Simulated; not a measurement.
# Ag2Sc2O4, PBE0: a self-consistent calculation at fixed positions

Program: an electronic-structure code (development build), plane waves with its own PAW datasets. The cell matches entry 1509495 of the Crystallography Open Database, at 1.030 times its volume per atom.

## Input

Lengths are in Å, energies in eV and positions fractional. Keys for the starting density, mixing and convergence are left out.

```yaml
crystal:
  lattice:
    - [1.63106, 2.825077, 0.0]
    - [-1.63106, 2.825077, 0.0]
    - [0.0, 0.0, 12.49786]
  atoms:
    - { symbol: Ag, position: [0.3333, 0.3334, 0.25] }
    - { symbol: Ag, position: [0.6666, 0.6667, 0.75] }
    - { symbol: Sc, position: [0.0, 0.0, 0.0] }
    - { symbol: Sc, position: [0.0, 0.0, 0.5] }
    - { symbol: O, position: [0.3333, 0.3334, 0.0818] }
    - { symbol: O, position: [0.6666, 0.6667, 0.5818] }
    - { symbol: O, position: [0.3333, 0.3334, 0.4182] }
    - { symbol: O, position: [0.6667, 0.6667, 0.9182] }
kpoints:
  mp_grid: { grid: [4, 4, 1], shift: [0, 0, 0] }
magnetization:
  spin_polarized: false
scf:
  occupations: { method: fermi_dirac }
hamiltonian:
  pseudopotentials: { kind: paw }
  xc: pbe0
basis:
  ecutwfc: 420
```

## Result

The hybrid ran on the mesh above. Its free energy and density were then corrected to a 6×6×2 mesh, by adding the change that a PBE run showed between the two meshes.

- Free energy: -21736.9252 eV per cell, -2717.1156 eV per atom (its zero depends on the PAW datasets)
- Valence electrons: 84
- k-points at the start of the run: 10
- Spin: not polarised

Electrons near each atom are the smooth valence density's integral over a sphere (radii in Å: Ag 1.40, Sc 1.40, O 0.95). The spheres may overlap, only waves up to 11 Å⁻¹ are summed, and the values aren't ionic charges.

| Atom | Electrons |
|---|---|
| Ag 1 | 18.06 |
| Ag 2 | 18.06 |
| Sc 3 | 9.84 |
| Sc 4 | 9.84 |
| O 5 | 5.75 |
| O 6 | 5.75 |
| O 7 | 5.75 |
| O 8 | 5.75 |

Long-wave Fourier components of the smooth valence density, as the integral over the cell of the density times exp(-iG·r), in electrons:

| h k l | d, Å | Re | Im |
|---|---|---|---|
| 0 0 2 | 6.249 | -3.77 | 0.00 |
| 0 0 4 | 3.124 | 30.4 | 0.00 |
| 0 1 0 | 2.825 | -9.03 | 0.01 |
| 1 0 0 | 2.825 | -9.03 | -0.01 |
| 1 1 0 | 2.825 | -9.02 | 0.00 |
| 0 1 1 | 2.756 | -27.8 | 0.01 |
| 0 1 -1 | 2.756 | 27.8 | -0.01 |
| 1 0 1 | 2.756 | -27.8 | -0.01 |
| 1 0 -1 | 2.756 | 27.8 | 0.01 |
| 1 1 1 | 2.756 | 27.8 | 0.00 |
| 1 1 -1 | 2.756 | -27.8 | 0.00 |
| 0 1 2 | 2.574 | 17.8 | 0.00 |
| 0 1 -2 | 2.574 | 17.8 | 0.00 |
| 1 0 2 | 2.574 | 17.8 | 0.00 |

This state isn't known to be the ground state.
